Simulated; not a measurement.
# C3Mo2Li2, PBE: a self-consistent calculation at fixed positions

Program: an electronic-structure code (development build), plane waves with its own PAW datasets. The cell is a known structure type with other elements put in, at an estimated volume. It was generated, and needn't be a real material.

## Input

Lengths are in Å, energies in eV and positions fractional. Keys for the starting density, mixing and convergence are left out.

```yaml
crystal:
  lattice:
    - [0.0, 2.979152, 0.0]
    - [5.211251, -1.489576, 0.0]
    - [1.870182, 0.0, -4.722813]
  atoms:
    - { symbol: C, position: [0.7501, 0.5002, 0.7278] }
    - { symbol: C, position: [0.2499, 0.4998, 0.2722] }
    - { symbol: C, position: [0.0, 0.0, 0.0] }
    - { symbol: Mo, position: [0.1511, 0.3022, 0.6689] }
    - { symbol: Mo, position: [0.8489, 0.6978, 0.3311] }
    - { symbol: Li, position: [0.3902, 0.7804, 0.8301] }
    - { symbol: Li, position: [0.6098, 0.2196, 0.1699] }
kpoints:
  mp_grid: { grid: [6, 4, 4], shift: [0.5, 0.5, 0.0] }
magnetization:
  spin_polarized: false
scf:
  occupations: { method: fermi_dirac }
  lower_state_search: "off"
hamiltonian:
  pseudopotentials: { kind: paw }
  xc: pbe
basis:
  ecutwfc: 420
```

## Result

- Free energy: -11068.5857 eV per cell, -1581.2265 eV per atom (its zero depends on the PAW datasets)
- Energy extrapolated to zero smearing: -11068.5352 eV per cell
- Valence electrons: 46
- k-points at the start of the run: 48
- Spin: not polarised

Electrons near each atom are the smooth valence density's integral over a sphere (radii in Å: C 1.06, Mo 1.40, Li 1.40). The spheres may overlap, only waves up to 11 Å⁻¹ are summed, and the values aren't ionic charges.

| Atom | Electrons |
|---|---|
| C 1 | 4.33 |
| C 2 | 4.33 |
| C 3 | 4.20 |
| Mo 4 | 14.14 |
| Mo 5 | 14.14 |
| Li 6 | 3.29 |
| Li 7 | 3.29 |

Long-wave Fourier components of the smooth valence density, as its integral over the cell times exp(-iG·r), in electrons:

| h k l | d, Å | Re | Im |
|---|---|---|---|
| 0 1 0 | 4.845 | -9.46 | 0.00 |
| 0 0 1 | 4.723 | -5.74 | 0.00 |
| 0 1 1 | 4.254 | 20.6 | 0.00 |
| 0 1 -1 | 2.892 | -3.27 | 0.00 |
| 1 0 0 | 2.848 | 7.99 | 0.00 |
| 1 -1 0 | 2.848 | 7.99 | 0.00 |
| 0 2 1 | 2.575 | -3.34 | 0.00 |
| 1 0 1 | 2.564 | 4.17 | 0.00 |
| 1 -1 -1 | 2.564 | 4.17 | 0.00 |
| 0 1 2 | 2.519 | -5.46 | 0.00 |
| 0 2 0 | 2.423 | -7.06 | 0.00 |
| 0 0 2 | 2.361 | -9.41 | 0.00 |
| 1 0 -1 | 2.330 | -9.21 | 0.00 |
| 1 -1 1 | 2.330 | -9.21 | 0.00 |

This state isn't known to be the ground state.
